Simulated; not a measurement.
# Ba2Au4S4, r2SCAN: a self-consistent calculation at fixed positions

Program: an electronic-structure code (development build), plane waves with its own PAW datasets. The cell is a slab in vacuum. It was generated, and needn't be a real material.

## Input

Lengths are in Å, energies in eV and positions fractional. Keys for the starting density, mixing and convergence are left out.

```yaml
crystal:
  lattice:
    - [7.872461, 0.0, 0.0]
    - [2.829084, 5.783192, 0.0]
    - [0.0, 0.0, 13.889638]
  atoms:
    - { symbol: Ba, position: [0.97127, 0.257722, 0.227365] }
    - { symbol: Ba, position: [0.362555, 0.536415, 0.126222] }
    - { symbol: Au, position: [0.644839, 0.926294, 0.172555] }
    - { symbol: Au, position: [0.35332, 0.334931, 0.380146] }
    - { symbol: Au, position: [0.855283, 0.777, 0.385393] }
    - { symbol: Au, position: [0.361473, 0.826493, 0.384922] }
    - { symbol: S, position: [0.40374, 0.01466, 0.125867] }
    - { symbol: S, position: [0.747803, 0.391719, 0.017826] }
    - { symbol: S, position: [0.005536, 0.746304, 0.233998] }
    - { symbol: S, position: [0.567592, 0.497455, 0.328476] }
kpoints:
  mp_grid: { grid: [3, 3, 1], shift: [0.0, 0.5, 0.0] }
magnetization:
  spin_polarized: false
scf:
  occupations: { method: fermi_dirac, width: 0.0783 }
  lower_state_search: "off"
hamiltonian:
  pseudopotentials: { kind: paw }
  xc: r2scan
basis:
  ecutwfc: 500
```

## Result

- Free energy: -68206.0118 eV per cell, -6820.6012 eV per atom (its zero depends on the PAW datasets)
- Energy extrapolated to zero smearing: -68205.9126 eV per cell
- Valence electrons: 120
- k-points at the start of the run: 5
- Spin: not polarised

Electrons near each atom are the smooth valence density's integral over a sphere (radii in Å: Ba 1.40, Au 1.40, S 1.32). The spheres may overlap, only waves up to 11 Å⁻¹ are summed, and the values aren't ionic charges.

| Atom | Electrons |
|---|---|
| Ba 1 | 7.30 |
| Ba 2 | 7.34 |
| Au 3 | 18.37 |
| Au 4 | 17.67 |
| Au 5 | 17.66 |
| Au 6 | 17.84 |
| S 7 | 6.38 |
| S 8 | 5.02 |
| S 9 | 5.33 |
| S 10 | 5.47 |

Long-wave Fourier components of the smooth valence density, as its integral over the cell times exp(-iG·r), in electrons:

| h k l | d, Å | Re | Im |
|---|---|---|---|
| 0 0 1 | 13.890 | -17.0 | -85.0 |
| 1 0 0 | 7.072 | -23.1 | 0.14 |
| 0 0 2 | 6.945 | -14.7 | 24.2 |
| 1 0 1 | 6.302 | 0.51 | 29.1 |
| 1 0 -1 | 6.302 | 0.12 | -0.54 |
| 1 1 0 | 5.933 | -16.0 | 13.2 |
| 0 1 0 | 5.783 | 5.61 | 19.6 |
| 1 1 1 | 5.456 | 14.9 | 6.56 |
| 1 1 -1 | 5.456 | -8.49 | -22.0 |
| 0 1 1 | 5.339 | 17.6 | -19.4 |
| 0 1 -1 | 5.339 | -12.8 | -4.27 |
| 1 0 2 | 4.955 | 11.5 | -5.03 |
| 1 0 -2 | 4.955 | -18.1 | -4.69 |
| 0 0 3 | 4.630 | 8.94 | -34.0 |

This state isn't known to be the ground state.
